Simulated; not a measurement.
# AgSnNa2Se4, PBE: a self-consistent calculation at fixed positions

Program: an electronic-structure code (development build), plane waves with its own PAW datasets. The cell is a known structure type with other elements put in, then strained and with its atoms displaced. It was generated, and needn't be a real material.

## Input

Lengths are in Å, energies in eV and positions fractional. Keys for the starting density, mixing and convergence are left out.

```yaml
crystal:
  lattice:
    - [4.906865, 5.048509, 0.020759]
    - [4.878641, -5.020702, -0.045647]
    - [4.912775, -0.019033, -4.994458]
  atoms:
    - { symbol: Ag, position: [0.008071, 0.999518, 0.490575] }
    - { symbol: Sn, position: [0.247421, 0.733358, 0.008727] }
    - { symbol: Na, position: [0.813203, 0.219459, 0.986243] }
    - { symbol: Na, position: [0.53949, 0.461061, 0.490208] }
    - { symbol: Se, position: [0.6014, 0.834101, 0.981653] }
    - { symbol: Se, position: [0.143366, 0.382256, 0.031883] }
    - { symbol: Se, position: [0.334651, 0.082579, 0.552315] }
    - { symbol: Se, position: [0.935685, 0.68912, 0.426303] }
kpoints:
  mp_grid: { grid: [3, 3, 4], shift: [0.5, 0.0, 0.5] }
magnetization:
  spin_polarized: false
scf:
  occupations: { method: cold, width: 0.0117 }
  lower_state_search: "off"
hamiltonian:
  pseudopotentials: { kind: paw }
  xc: pbe
basis:
  ecutwfc: 420
```

## Result

- Free energy: -38467.7982 eV per cell, -4808.4748 eV per atom (its zero depends on the PAW datasets)
- Energy extrapolated to zero smearing: -38467.7981 eV per cell
- Valence electrons: 115
- k-points at the start of the run: 18
- Spin: not polarised

Electrons near each atom are the smooth valence density's integral over a sphere (radii in Å: Ag 1.40, Sn 1.40, Na 1.40, Se 1.40). The spheres may overlap, only waves up to 11 Å⁻¹ are summed, and the values aren't ionic charges.

| Atom | Electrons |
|---|---|
| Ag 1 | 18.03 |
| Sn 2 | 12.38 |
| Na 3 | 8.17 |
| Na 4 | 8.26 |
| Se 5 | 15.01 |
| Se 6 | 15.06 |
| Se 7 | 14.96 |
| Se 8 | 15.04 |

Long-wave Fourier components of the smooth valence density, as its integral over the cell times exp(-iG·r), in electrons:

| h k l | d, Å | Re | Im |
|---|---|---|---|
| 0 1 1 | 5.764 | -12.8 | 12.3 |
| 1 0 0 | 5.760 | 15.5 | -12.6 |
| 1 0 1 | 5.736 | -11.2 | -12.8 |
| 0 1 0 | 5.689 | 13.0 | 10.7 |
| 1 -1 0 | 5.034 | 8.08 | 0.60 |
| 0 0 1 | 4.982 | -3.40 | -4.23 |
| 1 1 1 | 4.893 | -3.56 | -4.53 |
| 1 -1 -1 | 3.565 | -32.1 | 56.1 |
| 2 0 1 | 3.519 | -36.3 | -36.8 |
| 1 -1 1 | 3.518 | -33.9 | 53.0 |
| 1 1 2 | 3.502 | -6.45 | 0.92 |
| 0 2 1 | 3.499 | -37.0 | 34.9 |
| 1 1 0 | 3.479 | -4.77 | -1.34 |
| 2 -1 0 | 3.039 | -0.64 | 1.43 |

This state isn't known to be the ground state.
